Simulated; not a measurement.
# Zr2Se2Ge2, PBE: a self-consistent calculation at fixed positions

Program: an electronic-structure code (development build), plane waves with its own PAW datasets. The cell is strained, with displaced atoms. It was generated, and needn't be a real material.

## Input

Lengths are in Å, energies in eV and positions fractional. Keys for the starting density, mixing and convergence are left out.

```yaml
crystal:
  lattice:
    - [3.625126, -0.005214, -0.012394]
    - [-0.005214, 3.625801, 0.018053]
    - [-0.027662, 0.040291, 8.113415]
  atoms:
    - { symbol: Zr, position: [0.993535, 0.507952, 0.260781] }
    - { symbol: Zr, position: [0.502528, 0.993361, 0.734492] }
    - { symbol: Se, position: [0.006131, 0.499092, 0.630025] }
    - { symbol: Se, position: [0.487717, 0.010405, 0.37869] }
    - { symbol: Ge, position: [0.995883, 0.000989, 0.999885] }
    - { symbol: Ge, position: [0.507587, 0.505901, 0.001205] }
kpoints:
  mp_grid: { grid: [5, 5, 3], shift: [0.0, 0.0, 0.5] }
magnetization:
  spin_polarized: false
scf:
  occupations: { method: fermi_dirac }
  lower_state_search: "off"
hamiltonian:
  pseudopotentials: { kind: paw }
  xc: pbe
basis:
  ecutwfc: 420
```

## Result

- Free energy: -27901.6350 eV per cell, -4650.2725 eV per atom (its zero depends on the PAW datasets)
- Energy extrapolated to zero smearing: -27901.5985 eV per cell
- Valence electrons: 84
- k-points at the start of the run: 38
- Spin: not polarised

Electrons near each atom are the smooth valence density's integral over a sphere (radii in Å: Zr 1.40, Se 1.40, Ge 1.40). The spheres may overlap, only waves up to 11 Å⁻¹ are summed, and the values aren't ionic charges.

| Atom | Electrons |
|---|---|
| Zr 1 | 10.14 |
| Zr 2 | 10.16 |
| Se 3 | 15.27 |
| Se 4 | 15.24 |
| Ge 5 | 13.34 |
| Ge 6 | 13.34 |

Long-wave Fourier components of the smooth valence density, as its integral over the cell times exp(-iG·r), in electrons:

| h k l | d, Å | Re | Im |
|---|---|---|---|
| 0 0 1 | 8.113 | 3.40 | 0.46 |
| 0 0 2 | 4.056 | 6.62 | -0.60 |
| 0 1 0 | 3.626 | -0.02 | 0.14 |
| 1 0 0 | 3.625 | 0.03 | -0.21 |
| 0 1 1 | 3.322 | -1.05 | -2.31 |
| 1 0 -1 | 3.318 | 0.76 | -1.65 |
| 1 0 1 | 3.301 | 0.51 | 5.04 |
| 0 1 -1 | 3.298 | -0.20 | 4.08 |
| 0 1 2 | 2.717 | 1.79 | 18.6 |
| 1 0 -2 | 2.712 | -1.54 | 18.9 |
| 0 0 3 | 2.704 | 35.0 | -1.28 |
| 1 0 2 | 2.694 | -0.75 | -18.0 |
| 0 1 -2 | 2.690 | 0.54 | -18.9 |
| 1 -1 0 | 2.567 | -11.4 | -0.92 |

This state isn't known to be the ground state.
